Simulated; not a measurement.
# O3CeCr, a composed functional: a self-consistent calculation at fixed positions

Program: an electronic-structure code (development build), plane waves with its own PAW datasets. The cell is a known structure type with other elements put in, then strained and with its atoms displaced. It was generated, and needn't be a real material.

## Input

Lengths are in Å, energies in eV and positions fractional. Keys for the starting density, mixing and convergence are left out.

```yaml
crystal:
  lattice:
    - [3.855823, -0.091997, 0.107901]
    - [-0.091997, 3.909604, 0.076861]
    - [0.107901, 0.076861, 3.887815]
  atoms:
    - { symbol: O, position: [0.407048, 0.480937, 0.027702] }
    - { symbol: O, position: [0.017832, 0.559267, 0.433119] }
    - { symbol: O, position: [0.504186, 0.017559, 0.481167] }
    - { symbol: Ce, position: [0.003876, 0.107934, 0.962919] }
    - { symbol: Cr, position: [0.483983, 0.52151, 0.539783] }
kpoints:
  mp_grid: { grid: [5, 5, 5], shift: [0.0, 0.5, 0.5] }
magnetization:
  spin_polarized: false
scf:
  occupations: { method: fermi_dirac }
  lower_state_search: "off"
hamiltonian:
  pseudopotentials: { kind: paw }
  xc: { exchange: { slater: 0.48, rpw86: 0.52 }, correlation: pbe }
basis:
  ecutwfc: 420
```

## Result

- Free energy: -11526.0816 eV per cell, -2305.2163 eV per atom (its zero depends on the PAW datasets)
- Energy extrapolated to zero smearing: -11525.9584 eV per cell
- Valence electrons: 44
- k-points at the start of the run: 63
- Spin: not polarised

Electrons near each atom are the smooth valence density's integral over a sphere (radii in Å: O 0.95, Ce 1.40, Cr 1.40). The spheres may overlap, only waves up to 11 Å⁻¹ are summed, and the values aren't ionic charges.

| Atom | Electrons |
|---|---|
| O 1 | 5.75 |
| O 2 | 5.66 |
| O 3 | 5.65 |
| Ce 4 | 9.40 |
| Cr 5 | 14.48 |

Long-wave Fourier components of the smooth valence density, as the integral over the cell of the density times exp(-iG·r), in electrons:

| h k l | d, Å | Re | Im |
|---|---|---|---|
| 0 1 0 | 3.904 | -10.3 | -2.05 |
| 0 0 1 | 3.881 | -8.76 | 0.67 |
| 1 0 0 | 3.848 | -8.41 | -4.47 |
| 1 0 1 | 2.814 | 9.10 | -3.13 |
| 0 1 1 | 2.811 | 7.70 | -4.78 |
| 1 -1 0 | 2.810 | 7.38 | 5.05 |
| 0 1 -1 | 2.697 | 5.72 | -5.18 |
| 1 1 0 | 2.676 | 6.77 | 2.47 |
| 1 0 -1 | 2.658 | 9.05 | 0.68 |
| 1 -1 1 | 2.289 | 3.67 | 6.10 |
| 1 1 1 | 2.276 | 5.08 | 2.49 |
| 1 -1 -1 | 2.263 | 5.43 | -1.13 |
| 1 1 -1 | 2.136 | 1.58 | -3.98 |
| 0 2 0 | 1.952 | 14.2 | -4.87 |

This state isn't known to be the ground state. Spin polarisation was switched off, and a magnetic state may lie much lower.
